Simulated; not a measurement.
# Te2LuK, PBE: a self-consistent calculation at fixed positions

Program: an electronic-structure code (development build), plane waves with its own PAW datasets. The cell is a known structure type with other elements put in, at an estimated volume, with no exact symmetry. It was generated, and needn't be a real material.

## Input

Lengths are in Å, energies in eV and positions fractional. Keys for the starting density, mixing and convergence are left out.

```yaml
crystal:
  lattice:
    - [4.12297004, -0.00944911, 0.05117704]
    - [-2.06966883, 3.5940657, -0.06198054]
    - [0.10300752, -2.47299137, 7.96129174]
  atoms:
    - { symbol: Te, position: [0.231794, 0.462565, 0.697282], spin: 0.25 }
    - { symbol: Te, position: [0.753167, 0.531107, 0.300476], spin: 0.25 }
    - { symbol: Lu, position: [0.514297, 0.009053, 0.49967], spin: 0.25 }
    - { symbol: K, position: [0.011622, 0.992513, 0.997286], spin: 0.25 }
kpoints:
  mp_grid: { grid: [5, 5, 3], shift: [0.0, 0.5, 0.5] }
magnetization:
  spin_polarized: true
scf:
  occupations: { method: fermi_dirac, width: 0.0458 }
hamiltonian:
  pseudopotentials: { kind: paw }
  xc: pbe
basis:
  ecutwfc: 420
total_charge: 1.0
```

## Result

- Free energy: -30243.9095 eV per cell, -7560.9774 eV per atom (its zero depends on the PAW datasets)
- Energy extrapolated to zero smearing: -30243.9013 eV per cell
- Valence electrons: 65
- k-points at the start of the run: 38
- Spin: collinear, with every site's spin moment under 0.01 μB

Electrons near each atom are the smooth valence density's integral over a sphere (radii in Å: Te 1.40, Lu 1.40, K 1.40). The spheres may overlap, only waves up to 11 Å⁻¹ are summed, and the values aren't ionic charges.

| Atom | Electrons |
|---|---|
| Te 1 | 14.18 |
| Te 2 | 14.17 |
| Lu 3 | 22.96 |
| K 4 | 7.83 |

Long-wave Fourier components of the smooth valence density, as its integral over the cell times exp(-iG·r), in electrons:

| h k l | d, Å | Re | Im |
|---|---|---|---|
| 0 0 1 | 7.934 | -24.6 | 0.02 |
| 0 0 2 | 3.967 | 7.41 | 0.03 |
| 0 1 -1 | 3.559 | -10.6 | 1.32 |
| 1 0 0 | 3.534 | -11.4 | 1.34 |
| 1 -1 0 | 3.525 | -9.74 | 0.02 |
| 1 -1 1 | 3.459 | 3.41 | -1.88 |
| 0 1 0 | 3.417 | 3.55 | -1.19 |
| 1 0 -1 | 3.407 | 3.75 | -3.01 |
| 0 1 -2 | 3.101 | 40.2 | -0.90 |
| 1 0 1 | 3.075 | 40.2 | -0.86 |
| 1 -1 -1 | 3.026 | 39.1 | -0.96 |
| 1 -1 2 | 2.906 | -3.18 | 0.43 |
| 1 0 -2 | 2.840 | -1.93 | 1.39 |
| 0 1 1 | 2.838 | -2.57 | 1.47 |

This state isn't known to be the ground state.
